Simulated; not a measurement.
# Al4Zn4Ba2, a composed functional: a self-consistent calculation at fixed positions

Program: an electronic-structure code (development build), plane waves with its own PAW datasets. The cell is a known structure type with other elements put in, at an estimated volume. It was generated, and needn't be a real material.

## Input

Lengths are in Å, energies in eV and positions fractional. Keys for the starting density, mixing and convergence are left out.

```yaml
crystal:
  lattice:
    - [4.377743, 0.0, 0.0]
    - [0.0, 4.377743, 0.0]
    - [0.0, 0.0, 10.575655]
  atoms:
    - { symbol: Al, position: [0.0, 0.5, 0.866] }
    - { symbol: Al, position: [0.5, 0.0, 0.134] }
    - { symbol: Zn, position: [0.0, 0.5, 0.614] }
    - { symbol: Zn, position: [0.5, 0.0, 0.386] }
    - { symbol: Ba, position: [0.0, 0.5, 0.248] }
    - { symbol: Ba, position: [0.5, 0.0, 0.752] }
    - { symbol: Al, position: [0.0, 0.0, 0.5] }
    - { symbol: Al, position: [0.5, 0.5, 0.5] }
    - { symbol: Zn, position: [0.0, 0.0, 0.0] }
    - { symbol: Zn, position: [0.5, 0.5, 0.0] }
kpoints:
  mp_grid: { grid: [4, 4, 2], shift: [0.5, 0.5, 0.5] }
magnetization:
  spin_polarized: false
scf:
  occupations: { method: methfessel_paxton, width: 0.2445 }
  lower_state_search: "off"
hamiltonian:
  pseudopotentials: { kind: paw }
  xc: { exchange: b88, correlation: lyp }
basis:
  ecutwfc: 420
```

## Result

- Free energy: -27414.4154 eV per cell, -2741.4415 eV per atom (its zero depends on the PAW datasets)
- Energy extrapolated to zero smearing: -27414.4238 eV per cell
- Valence electrons: 80
- k-points at the start of the run: 3
- Spin: not polarised

Electrons near each atom are the smooth valence density's integral over a sphere (radii in Å: Al 1.40, Zn 1.40, Ba 1.40). The spheres may overlap, only waves up to 11 Å⁻¹ are summed, and the values aren't ionic charges.

| Atom | Electrons |
|---|---|
| Al 1 | 2.16 |
| Al 2 | 2.16 |
| Zn 3 | 11.59 |
| Zn 4 | 11.59 |
| Ba 5 | 7.47 |
| Ba 6 | 7.47 |
| Al 7 | 2.23 |
| Al 8 | 2.23 |
| Zn 9 | 11.42 |
| Zn 10 | 11.42 |

Long-wave Fourier components of the smooth valence density, as the integral over the cell of the density times exp(-iG·r), in electrons:

| h k l | d, Å | Re | Im |
|---|---|---|---|
| 0 0 1 | 10.576 | 4.15 | 0.00 |
| 0 0 2 | 5.288 | 13.6 | 0.00 |
| 0 1 1 | 4.045 | 0.00 | -4.04 |
| 0 1 -1 | 4.045 | 0.00 | 4.04 |
| 1 0 1 | 4.045 | 0.00 | 4.04 |
| 1 0 -1 | 4.045 | 0.00 | -4.04 |
| 0 0 3 | 3.525 | 24.7 | 0.00 |
| 0 1 2 | 3.372 | 0.00 | 16.5 |
| 0 1 -2 | 3.372 | 0.00 | -16.5 |
| 1 0 2 | 3.372 | 0.00 | -16.5 |
| 1 0 -2 | 3.372 | 0.00 | 16.5 |
| 1 1 0 | 3.095 | -7.09 | 0.00 |
| 1 -1 0 | 3.095 | -7.09 | 0.00 |
| 1 1 1 | 2.971 | 27.8 | 0.00 |

This state isn't known to be the ground state.
